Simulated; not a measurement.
# F6I2Sn4, r2SCAN: a self-consistent calculation at fixed positions

Program: an electronic-structure code (development build), plane waves with its own PAW datasets. The cell is a slab in vacuum. It was generated, and needn't be a real material.

## Input

Lengths are in Å, energies in eV and positions fractional. Keys for the starting density, mixing and convergence are left out.

```yaml
crystal:
  lattice:
    - [4.314418, 0.0, 0.0]
    - [0.011397, -9.16195, 0.0]
    - [0.0, 0.0, 22.16304281]
  atoms:
    - { symbol: F, position: [0.924652, 0.440419, 0.51741372] }
    - { symbol: F, position: [0.418058, 0.952679, 0.5724095] }
    - { symbol: F, position: [0.945497, 0.046762, 0.51284472] }
    - { symbol: F, position: [0.453665, 0.532382, 0.57584595] }
    - { symbol: I, position: [0.947552, 0.743694, 0.40505079] }
    - { symbol: I, position: [0.914262, 0.237308, 0.38352135] }
    - { symbol: F, position: [0.97767, 0.733919, 0.56727465] }
    - { symbol: F, position: [0.444742, 0.237415, 0.53078255] }
    - { symbol: Sn, position: [0.948056, 0.562566, 0.61647866] }
    - { symbol: Sn, position: [0.468354, 0.054662, 0.47913972] }
    - { symbol: Sn, position: [0.989668, 0.932046, 0.61115153] }
    - { symbol: Sn, position: [0.482213, 0.43655, 0.47171784] }
kpoints:
  mp_grid: { grid: [4, 2, 1], shift: [0.5, 0.0, 0.0] }
magnetization:
  spin_polarized: false
scf:
  occupations: { method: fermi_dirac, width: 0.0394 }
  lower_state_search: "off"
hamiltonian:
  pseudopotentials: { kind: paw }
  xc: r2scan
efield:
  axis: 3
  dipole_correction: true
  amplitude: 0.037
basis:
  ecutwfc: 500
```

## Result

- Free energy: -44071.1388 eV per cell, -3672.5949 eV per atom (its zero depends on the PAW datasets)
- Energy extrapolated to zero smearing: -44071.1207 eV per cell
- Valence electrons: 132
- k-points at the start of the run: 4
- Spin: not polarised

Electrons near each atom are the smooth valence density's integral over a sphere (radii in Å: F 0.96, I 1.40, Sn 1.40). The spheres may overlap, only waves up to 11 Å⁻¹ are summed, and the values aren't ionic charges.

| Atom | Electrons |
|---|---|
| F 1 | 6.71 |
| F 2 | 6.76 |
| F 3 | 6.73 |
| F 4 | 6.70 |
| I 5 | 15.00 |
| I 6 | 15.06 |
| F 7 | 6.81 |
| F 8 | 6.76 |
| Sn 9 | 12.15 |
| Sn 10 | 12.12 |
| Sn 11 | 12.11 |
| Sn 12 | 11.94 |

Long-wave Fourier components of the smooth valence density, as the integral over the cell of the density times exp(-iG·r), in electrons:

| h k l | d, Å | Re | Im |
|---|---|---|---|
| 0 0 1 | 22.163 | -114 | 4.74 |
| 0 0 2 | 11.082 | 69.4 | -8.03 |
| 0 1 0 | 9.162 | 0.54 | -0.14 |
| 0 1 1 | 8.467 | -13.0 | 1.07 |
| 0 1 -1 | 8.467 | 11.3 | 3.02 |
| 0 0 3 | 7.388 | -19.3 | 9.22 |
| 0 1 2 | 7.061 | 19.0 | -6.26 |
| 0 1 -2 | 7.061 | -15.9 | -8.20 |
| 0 1 3 | 5.751 | -15.7 | 14.5 |
| 0 1 -3 | 5.751 | 11.2 | 14.0 |
| 0 0 4 | 5.541 | -15.5 | -8.50 |
| 0 1 4 | 4.741 | 6.04 | -22.9 |
| 0 1 -4 | 4.741 | -1.06 | -19.2 |
| 0 2 0 | 4.581 | 12.0 | -2.23 |

This state isn't known to be the ground state.
